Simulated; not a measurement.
# PbRb2Cl5, PBE0: a self-consistent calculation at fixed positions

Program: an electronic-structure code (development build), plane waves with its own PAW datasets. The cell is a crystal's, with a point defect. It was generated, and needn't be a real material.

## Input

Lengths are in Å, energies in eV and positions fractional. Keys for the starting density, mixing and convergence are left out.

```yaml
crystal:
  lattice:
    - [0.220694, 5.083299, 5.063483]
    - [5.367213, -0.016809, 5.300985]
    - [5.320803, 5.274392, 0.029601]
  atoms:
    - { symbol: Pb, position: [0.967252, 0.00865, 0.022501] }
    - { symbol: Rb, position: [0.227618, 0.237091, 0.271974] }
    - { symbol: Rb, position: [0.737794, 0.756751, 0.761158] }
    - { symbol: Cl, position: [0.773673, 0.22282, 0.249533] }
    - { symbol: Cl, position: [0.249019, 0.763675, 0.236257] }
    - { symbol: Cl, position: [0.216199, 0.774819, 0.772963] }
    - { symbol: Cl, position: [0.763165, 0.278275, 0.763147] }
    - { symbol: Cl, position: [0.238965, 0.304668, 0.690968] }
kpoints:
  mp_grid: { grid: [2, 2, 2], shift: [0, 0, 0] }
magnetization:
  spin_polarized: false
scf:
  occupations: { method: methfessel_paxton, width: 0.296 }
hamiltonian:
  pseudopotentials: { kind: paw }
  xc: pbe0
basis:
  ecutwfc: 420
```

## Result

The hybrid ran on the mesh above. Its free energy and density were then corrected to a 3×3×3 mesh, by adding the change that a PBE run showed between the two meshes.

- Free energy: -23857.5707 eV per cell, -2982.1963 eV per atom (its zero depends on the PAW datasets)
- Valence electrons: 67
- k-points at the start of the run: 8
- Spin: not polarised

Electrons near each atom are the smooth valence density's integral over a sphere (radii in Å: Pb 1.40, Rb 1.40, Cl 1.28). The spheres may overlap, only waves up to 11 Å⁻¹ are summed, and the values aren't ionic charges.

| Atom | Electrons |
|---|---|
| Pb 1 | 12.06 |
| Rb 2 | 7.43 |
| Rb 3 | 7.43 |
| Cl 4 | 6.29 |
| Cl 5 | 6.21 |
| Cl 6 | 6.21 |
| Cl 7 | 6.25 |
| Cl 8 | 6.19 |

Long-wave Fourier components of the smooth valence density, as its integral over the cell times exp(-iG·r), in electrons:

| h k l | d, Å | Re | Im |
|---|---|---|---|
| 0 1 0 | 6.113 | 11.7 | -6.33 |
| 1 1 1 | 6.084 | 14.0 | -6.47 |
| 0 0 1 | 6.040 | 10.6 | 4.23 |
| 1 0 0 | 5.750 | 14.5 | -3.77 |
| 0 1 1 | 5.226 | 3.41 | -1.58 |
| 1 0 1 | 5.182 | 2.76 | 3.04 |
| 1 1 0 | 5.159 | 14.7 | 0.08 |
| 1 2 1 | 3.772 | 14.6 | -1.24 |
| 1 1 2 | 3.746 | 5.76 | 2.43 |
| 0 1 -1 | 3.734 | 15.7 | 7.06 |
| 1 -1 0 | 3.617 | 5.61 | 3.88 |
| 2 1 1 | 3.583 | 14.5 | 4.24 |
| 1 0 -1 | 3.579 | 14.1 | 5.21 |
| 1 2 2 | 3.211 | 8.95 | -5.75 |

This state isn't known to be the ground state.
